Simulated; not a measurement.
# Mg2In4O8, r2SCAN: a self-consistent calculation at fixed positions

Program: an electronic-structure code (development build), plane waves with its own PAW datasets. The cell is a known structure type with other elements put in, then strained and with its atoms displaced. It was generated, and needn't be a real material.

## Input

Lengths are in Å, energies in eV and positions fractional. Keys for the starting density, mixing and convergence are left out.

```yaml
crystal:
  lattice:
    - [-0.034483, 4.766988, 4.77826]
    - [4.695395, 0.096705, 4.647072]
    - [4.737926, 4.678331, 0.054174]
  atoms:
    - { symbol: Mg, position: [0.988941, 0.999567, 0.017995] }
    - { symbol: Mg, position: [0.257511, 0.237073, 0.254726] }
    - { symbol: In, position: [0.627313, 0.621082, 0.629385] }
    - { symbol: In, position: [0.1379, 0.608304, 0.630061] }
    - { symbol: In, position: [0.61365, 0.6202, 0.142044] }
    - { symbol: In, position: [0.637285, 0.122931, 0.606951] }
    - { symbol: O, position: [0.395788, 0.376321, 0.376099] }
    - { symbol: O, position: [0.412053, 0.842507, 0.860157] }
    - { symbol: O, position: [0.378276, 0.38759, 0.858332] }
    - { symbol: O, position: [0.8518, 0.412609, 0.866784] }
    - { symbol: O, position: [0.848195, 0.381867, 0.384957] }
    - { symbol: O, position: [0.870045, 0.868515, 0.871635] }
    - { symbol: O, position: [0.387769, 0.856918, 0.377097] }
    - { symbol: O, position: [0.855828, 0.872748, 0.421455] }
kpoints:
  mp_grid: { grid: [3, 4, 4], shift: [0.0, 0.5, 0.5] }
magnetization:
  spin_polarized: false
scf:
  occupations: { method: methfessel_paxton, width: 0.0593 }
  lower_state_search: "off"
hamiltonian:
  pseudopotentials: { kind: paw }
  xc: r2scan
basis:
  ecutwfc: 500
```

## Result

- Free energy: -30855.5235 eV per cell, -2203.9660 eV per atom (its zero depends on the PAW datasets)
- Energy extrapolated to zero smearing: -30855.5235 eV per cell
- Valence electrons: 120
- k-points at the start of the run: 24
- Spin: not polarised

Electrons near each atom are the smooth valence density's integral over a sphere (radii in Å: Mg 1.40, In 1.40, O 0.95). The spheres may overlap, only waves up to 11 Å⁻¹ are summed, and the values aren't ionic charges.

| Atom | Electrons |
|---|---|
| Mg 1 | 8.85 |
| Mg 2 | 9.02 |
| In 3 | 11.46 |
| In 4 | 11.31 |
| In 5 | 11.42 |
| In 6 | 11.47 |
| O 7 | 5.67 |
| O 8 | 5.64 |
| O 9 | 5.64 |
| O 10 | 5.66 |
| O 11 | 5.65 |
| O 12 | 5.60 |
| O 13 | 5.66 |
| O 14 | 5.69 |

Long-wave Fourier components of the smooth valence density, as the integral over the cell of the density times exp(-iG·r), in electrons:

| h k l | d, Å | Re | Im |
|---|---|---|---|
| 1 0 0 | 5.522 | -11.0 | 10.3 |
| 1 1 1 | 5.469 | -7.95 | -8.77 |
| 0 0 1 | 5.384 | -10.1 | 6.91 |
| 0 1 0 | 5.319 | -9.48 | 8.17 |
| 0 1 1 | 4.733 | -2.97 | -1.33 |
| 1 1 0 | 4.682 | 1.87 | 0.26 |
| 1 0 1 | 4.672 | 0.66 | 0.23 |
| 2 1 1 | 3.375 | 15.1 | 1.62 |
| 1 0 -1 | 3.357 | 15.3 | -2.62 |
| 1 1 2 | 3.329 | 15.0 | 3.63 |
| 1 -1 0 | 3.321 | 15.6 | 2.11 |
| 1 2 1 | 3.302 | 14.6 | 1.89 |
| 0 1 -1 | 3.244 | 14.9 | 3.74 |
| 1 -1 -1 | 2.870 | 19.0 | 16.3 |

This state isn't known to be the ground state.
